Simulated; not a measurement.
# BeCs, a composed functional: a self-consistent calculation at fixed positions

Program: an electronic-structure code (development build), plane waves with its own PAW datasets. The cell is a crystal's, with a point defect. It was generated, and needn't be a real material.

## Input

Lengths are in Å, energies in eV and positions fractional. Keys for the starting density, mixing and convergence are left out.

```yaml
crystal:
  lattice:
    - [3.71773, -0.034113, 0.020222]
    - [-0.034113, 3.726582, 0.022237]
    - [0.020222, 0.022237, 3.670799]
  atoms:
    - { symbol: Be, position: [0.017634, 0.983548, 0.007884] }
    - { symbol: Cs, position: [0.5497, 0.473855, 0.531541] }
kpoints:
  mp_grid: { grid: [3, 3, 3], shift: [0, 0, 0] }
magnetization:
  spin_polarized: false
scf:
  occupations: { method: fermi_dirac, width: 0.0175 }
hamiltonian:
  pseudopotentials: { kind: paw }
  xc:
    exchange: pbe
    correlation: pbe
    exx: { coeff: 0.307, omega: 0.282 }
basis:
  ecutwfc: 420
```

## Result

The hybrid ran on the mesh above. Its free energy and density were then corrected to a 5×5×5 mesh, by adding the change that a PBE run showed between the two meshes.

- Free energy: -5766.3147 eV per cell, -2883.1573 eV per atom (its zero depends on the PAW datasets)
- Valence electrons: 11
- k-points at the start of the run: 14
- Spin: not polarised

Electrons near each atom are the smooth valence density's integral over a sphere (radii in Å: Be 1.31, Cs 1.40). The spheres may overlap, only waves up to 11 Å⁻¹ are summed, and the values aren't ionic charges.

| Atom | Electrons |
|---|---|
| Be 1 | 1.37 |
| Cs 2 | 6.77 |

Long-wave Fourier components of the smooth valence density, as its integral over the cell times exp(-iG·r), in electrons:

| h k l | d, Å | Re | Im |
|---|---|---|---|
| 0 1 0 | 3.726 | -3.35 | -0.60 |
| 1 0 0 | 3.717 | -3.18 | 1.19 |
| 0 0 1 | 3.670 | -3.25 | 0.77 |
| 1 -1 0 | 2.656 | 2.21 | -1.06 |
| 0 1 1 | 2.631 | 2.38 | -0.06 |
| 1 0 1 | 2.626 | 2.11 | -1.07 |
| 1 1 0 | 2.608 | 2.33 | -0.31 |
| 0 1 -1 | 2.599 | 2.19 | 0.77 |
| 1 0 -1 | 2.597 | 2.30 | -0.25 |
| 1 -1 -1 | 2.152 | -0.95 | 0.28 |
| 1 -1 1 | 2.151 | -0.75 | 0.63 |
| 1 1 1 | 2.142 | -0.91 | 0.34 |
| 1 1 -1 | 2.110 | -0.87 | -0.04 |
| 0 2 0 | 1.863 | 0.21 | 0.07 |

This state isn't known to be the ground state.
